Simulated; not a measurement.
# S, a composed functional: a self-consistent calculation at fixed positions

Program: an electronic-structure code (development build), plane waves with its own PAW datasets. The system is an isolated atom, molecule or cluster in a periodic box.

## Input

Lengths are in Å, energies in eV and positions fractional. Keys for the starting density, mixing and convergence are left out.

```yaml
crystal:
  lattice:
    - [10.465327, 0.0, 0.0]
    - [0.0, 11.055136, 0.0]
    - [0.0, 0.0, 8.51531]
  atoms:
    - { symbol: S, position: [0.367097, 0.634817, 0.367218] }
kpoints:
  mp_grid: { grid: [1, 1, 1], shift: [0.0, 0.0, 0.0] }
magnetization:
  spin_polarized: false
scf:
  occupations: { method: fermi_dirac }
  lower_state_search: "off"
hamiltonian:
  pseudopotentials: { kind: paw }
  xc: { exchange: r2scan, correlation: pbe }
basis:
  ecutwfc: 500
```

## Result

- Free energy: -901.5157 eV per cell, -901.5157 eV per atom (its zero depends on the PAW datasets)
- Energy extrapolated to zero smearing: -901.3248 eV per cell
- Valence electrons: 6
- k-points at the start of the run: 1
- Spin: not polarised

Electrons near each atom are the smooth valence density's integral over a sphere (radii in Å: S 1.32). The spheres may overlap, only waves up to 11 Å⁻¹ are summed, and the values aren't ionic charges.

| Atom | Electrons |
|---|---|
| S 1 | 4.71 |

Long-wave Fourier components of the smooth valence density, as its integral over the cell times exp(-iG·r), in electrons:

| h k l | d, Å | Re | Im |
|---|---|---|---|
| 0 1 0 | 11.055 | -3.71 | 4.20 |
| 1 0 0 | 10.465 | -3.74 | -4.13 |
| 0 0 1 | 8.515 | -3.60 | -3.97 |
| 1 1 0 | 7.600 | 5.20 | -0.06 |
| 1 -1 0 | 7.600 | -0.58 | 5.18 |
| 0 1 1 | 6.746 | 5.01 | -0.06 |
| 0 1 -1 | 6.746 | -0.55 | -4.98 |
| 1 0 1 | 6.605 | -0.49 | 4.95 |
| 1 0 -1 | 6.605 | 4.97 | 0.00 |
| 1 1 1 | 5.670 | -3.17 | -3.41 |
| 1 1 -1 | 5.670 | -3.09 | 3.49 |
| 1 -1 1 | 5.670 | 3.78 | -2.73 |
| 1 -1 -1 | 5.670 | -3.08 | -3.49 |
| 0 2 0 | 5.528 | -0.57 | -4.56 |

This state isn't known to be the ground state.
